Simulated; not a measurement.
# Fe2O7P2, a composed functional: a self-consistent calculation at fixed positions

Program: an electronic-structure code (development build), plane waves with its own PAW datasets. The cell matches entry 8103721 of the Crystallography Open Database, at 0.980 times its volume per atom.

## Input

Lengths are in Å, energies in eV and positions fractional. Keys for the starting density, mixing and convergence are left out.

```yaml
crystal:
  lattice:
    - [5.48029975, 0.0, 0.0]
    - [-1.2460356, 5.06914317, 0.0]
    - [-0.64587473, -0.85555058, 4.32735077]
  atoms:
    - { symbol: Fe, position: [0.7001, 0.396, 0.4542] }
    - { symbol: O, position: [0.084, 0.45, 0.696] }
    - { symbol: O, position: [0.925, 0.703, 0.251] }
    - { symbol: O, position: [0.368, 0.449, 0.185] }
    - { symbol: O, position: [0.629, 0.694, 0.757] }
    - { symbol: O, position: [0.624, 0.004, 0.247] }
    - { symbol: O, position: [0.036, 0.028, 0.956] }
    - { symbol: P, position: [0.7847, 0.8632, 0.061] }
    - { symbol: Fe, position: [0.2998, 0.7553, 0.4886] }
    - { symbol: O, position: [0.344, 0.127, 0.703] }
    - { symbol: P, position: [0.206, 0.2874, 0.8798] }
kpoints:
  mp_grid: { grid: [4, 4, 4], shift: [0.5, 0.5, 0.5] }
magnetization:
  spin_polarized: false
scf:
  occupations: { method: fermi_dirac }
  lower_state_search: "off"
hamiltonian:
  pseudopotentials: { kind: paw }
  xc: { exchange: r2scan, correlation: pbe }
basis:
  ecutwfc: 500
```

## Result

- Free energy: -14469.5449 eV per cell, -1315.4132 eV per atom (its zero depends on the PAW datasets)
- Energy extrapolated to zero smearing: -14469.5444 eV per cell
- Valence electrons: 84
- k-points at the start of the run: 32
- Spin: not polarised

Electrons near each atom are the smooth valence density's integral over a sphere (radii in Å: Fe 1.40, O 0.95, P 1.39). The spheres may overlap, only waves up to 11 Å⁻¹ are summed, and the values aren't ionic charges.

| Atom | Electrons |
|---|---|
| Fe 1 | 15.36 |
| O 2 | 6.01 |
| O 3 | 5.95 |
| O 4 | 5.98 |
| O 5 | 5.99 |
| O 6 | 5.93 |
| O 7 | 6.10 |
| P 8 | 9.57 |
| Fe 9 | 15.45 |
| O 10 | 6.04 |
| P 11 | 10.46 |

Long-wave Fourier components of the smooth valence density, as the integral over the cell of the density times exp(-iG·r), in electrons:

| h k l | d, Å | Re | Im |
|---|---|---|---|
| 1 0 0 | 5.226 | -6.55 | -2.32 |
| 0 1 0 | 4.973 | -8.41 | 6.71 |
| 0 0 1 | 4.327 | -17.3 | -2.50 |
| 1 -1 0 | 4.206 | -3.10 | -4.77 |
| 1 0 -1 | 3.693 | 0.52 | -2.46 |
| 0 1 -1 | 3.632 | 8.94 | -6.10 |
| 1 1 0 | 3.202 | 6.30 | -4.18 |
| 1 0 1 | 3.061 | 18.6 | 3.20 |
| 1 -1 1 | 3.034 | 20.4 | 13.9 |
| 1 -1 -1 | 2.998 | 26.2 | 4.65 |
| 0 1 1 | 2.990 | 15.4 | -3.07 |
| 1 1 -1 | 2.933 | -26.8 | 19.4 |
| 2 -1 0 | 2.618 | 14.0 | 3.33 |
| 2 0 0 | 2.613 | -12.9 | -2.45 |

This state isn't known to be the ground state. Spin polarisation was switched off, and a magnetic state may lie much lower.
